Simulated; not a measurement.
# Cu8Ba2S6, a composed functional: a self-consistent calculation at fixed positions

Program: an electronic-structure code (development build), plane waves with its own PAW datasets. The cell is a slab in vacuum. It was generated, and needn't be a real material.

## Input

Lengths are in Å, energies in eV and positions fractional. Keys for the starting density, mixing and convergence are left out.

```yaml
crystal:
  lattice:
    - [4.103871, 0.0, 0.0]
    - [0.068655, -10.420062, 0.0]
    - [0.0, 0.0, 22.9149014]
  atoms:
    - { symbol: Cu, position: [0.208766, 0.45714, 0.40798647] }
    - { symbol: Cu, position: [0.180344, 0.978435, 0.53390626] }
    - { symbol: Cu, position: [0.14281, 0.504691, 0.54526635] }
    - { symbol: Cu, position: [0.211664, 0.035971, 0.39518171] }
    - { symbol: Ba, position: [0.656431, 0.72974, 0.62906234] }
    - { symbol: Ba, position: [0.208293, 0.22597, 0.62161587] }
    - { symbol: S, position: [0.148571, 0.263356, 0.43754692] }
    - { symbol: S, position: [0.165136, 0.7387, 0.50323013] }
    - { symbol: S, position: [0.70294, 0.567893, 0.37130702] }
    - { symbol: S, position: [0.709285, 0.044951, 0.55540262] }
    - { symbol: S, position: [0.697878, 0.424004, 0.55905579] }
    - { symbol: S, position: [0.729155, 0.955063, 0.37093766] }
    - { symbol: Cu, position: [0.68346, 0.590919, 0.475965] }
    - { symbol: Cu, position: [0.741488, 0.136861, 0.47274972] }
    - { symbol: Cu, position: [0.712423, 0.370567, 0.45754531] }
    - { symbol: Cu, position: [0.71457, 0.847701, 0.47551416] }
kpoints:
  mp_grid: { grid: [5, 2, 1], shift: [0.0, 0.0, 0.0] }
magnetization:
  spin_polarized: false
scf:
  occupations: { method: fermi_dirac, width: 0.0124 }
  lower_state_search: "off"
hamiltonian:
  pseudopotentials: { kind: paw }
  xc: { exchange: r2scan, correlation: pbesol }
efield:
  axis: 3
  dipole_correction: true
basis:
  ecutwfc: 500
```

## Result

- Free energy: -70491.6414 eV per cell, -4405.7276 eV per atom (its zero depends on the PAW datasets)
- Energy extrapolated to zero smearing: -70491.6389 eV per cell
- Valence electrons: 208
- k-points at the start of the run: 6
- Spin: not polarised

Electrons near each atom are the smooth valence density's integral over a sphere (radii in Å: Cu 1.40, Ba 1.40, S 1.32). The spheres may overlap, only waves up to 11 Å⁻¹ are summed, and the values aren't ionic charges.

| Atom | Electrons |
|---|---|
| Cu 1 | 18.60 |
| Cu 2 | 18.68 |
| Cu 3 | 18.74 |
| Cu 4 | 18.40 |
| Ba 5 | 7.30 |
| Ba 6 | 7.32 |
| S 7 | 5.59 |
| S 8 | 5.37 |
| S 9 | 5.15 |
| S 10 | 5.68 |
| S 11 | 5.62 |
| S 12 | 5.23 |
| Cu 13 | 18.49 |
| Cu 14 | 18.67 |
| Cu 15 | 18.85 |
| Cu 16 | 18.39 |

Long-wave Fourier components of the smooth valence density, as its integral over the cell times exp(-iG·r), in electrons:

| h k l | d, Å | Re | Im |
|---|---|---|---|
| 0 0 1 | 22.915 | -186 | -19.5 |
| 0 0 2 | 11.457 | 131 | 33.9 |
| 0 1 0 | 10.420 | -5.48 | -8.41 |
| 0 1 1 | 9.485 | -0.56 | 6.85 |
| 0 1 -1 | 9.485 | 12.1 | 7.79 |
| 0 1 2 | 7.709 | 5.23 | -4.13 |
| 0 1 -2 | 7.709 | -17.1 | -2.92 |
| 0 0 3 | 7.638 | -70.2 | -38.5 |
| 0 1 3 | 6.160 | -9.17 | 0.30 |
| 0 1 -3 | 6.160 | 18.2 | -7.15 |
| 0 0 4 | 5.729 | 24.9 | 32.2 |
| 0 2 0 | 5.210 | 53.7 | 2.50 |
| 0 2 1 | 5.080 | -45.4 | -21.6 |
| 0 2 -1 | 5.080 | -51.1 | 14.9 |

This state isn't known to be the ground state.
